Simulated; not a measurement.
# Mn2N2Cl8, a composed functional: a self-consistent calculation at fixed positions

Program: an electronic-structure code (development build), plane waves with its own PAW datasets. The cell is a known structure type with other elements put in, at an estimated volume. It was generated, and needn't be a real material.

## Input

Lengths are in Å, energies in eV and positions fractional. Keys for the starting density, mixing and convergence are left out.

```yaml
crystal:
  lattice:
    - [-4.11336807, 4.32191383, 4.17710708]
    - [4.11336807, -4.32191383, 4.17710708]
    - [4.11336807, 4.32191383, -4.17710708]
  atoms:
    - { symbol: Mn, position: [0.5, 0.5, 0.0] }
    - { symbol: Mn, position: [0.0, 0.5, 0.5] }
    - { symbol: "N", position: [0.27, 0.02, 0.25] }
    - { symbol: "N", position: [0.73, 0.98, 0.75] }
    - { symbol: Cl, position: [0.272, 0.315, 0.543] }
    - { symbol: Cl, position: [0.272, 0.729, 0.957] }
    - { symbol: Cl, position: [0.728, 0.271, 0.043] }
    - { symbol: Cl, position: [0.728, 0.685, 0.457] }
    - { symbol: Cl, position: [0.181, 0.195, 0.986] }
    - { symbol: Cl, position: [0.709, 0.195, 0.514] }
    - { symbol: Cl, position: [0.819, 0.805, 0.014] }
    - { symbol: Cl, position: [0.291, 0.805, 0.486] }
kpoints:
  mp_grid: { grid: [3, 3, 3], shift: [0.5, 0.5, 0.5] }
magnetization:
  spin_polarized: false
scf:
  occupations: { method: fermi_dirac }
  lower_state_search: "off"
hamiltonian:
  pseudopotentials: { kind: paw }
  xc: { exchange: { slater: 0.23, rpbe: 0.77 }, correlation: pbe }
basis:
  ecutwfc: 420
```

## Result

- Free energy: -17076.9199 eV per cell, -1423.0767 eV per atom (its zero depends on the PAW datasets)
- Energy extrapolated to zero smearing: -17076.4937 eV per cell
- Valence electrons: 96
- k-points at the start of the run: 8
- Spin: not polarised

Electrons near each atom are the smooth valence density's integral over a sphere (radii in Å: Mn 1.40, N 1.02, Cl 1.28). The spheres may overlap, only waves up to 11 Å⁻¹ are summed, and the values aren't ionic charges.

| Atom | Electrons |
|---|---|
| Mn 1 | 13.69 |
| Mn 2 | 13.69 |
| N 3 | 4.02 |
| N 4 | 4.02 |
| Cl 5 | 6.01 |
| Cl 6 | 6.01 |
| Cl 7 | 6.01 |
| Cl 8 | 6.01 |
| Cl 9 | 5.99 |
| Cl 10 | 5.99 |
| Cl 11 | 5.99 |
| Cl 12 | 5.99 |

Long-wave Fourier components of the smooth valence density, as its integral over the cell times exp(-iG·r), in electrons:

| h k l | d, Å | Re | Im |
|---|---|---|---|
| 0 1 -1 | 6.007 | 2.38 | 0.00 |
| 1 0 0 | 6.007 | -2.38 | 0.00 |
| 0 1 0 | 5.862 | -16.0 | 0.00 |
| 1 0 -1 | 5.862 | -16.0 | 0.00 |
| 1 -1 1 | 4.322 | 16.0 | 0.00 |
| 1 1 -1 | 4.177 | 34.6 | 0.00 |
| 1 -1 -1 | 4.113 | 34.1 | 0.00 |
| 0 1 -2 | 3.479 | -19.2 | 0.00 |
| 1 0 1 | 3.479 | -19.2 | 0.00 |
| 1 -2 1 | 3.479 | -19.2 | 0.00 |
| 2 -1 0 | 3.479 | -19.2 | 0.00 |
| 0 2 -1 | 3.421 | -0.38 | 0.00 |
| 1 1 0 | 3.421 | 0.38 | 0.00 |
| 1 1 -2 | 3.421 | -0.38 | 0.00 |

This state isn't known to be the ground state.
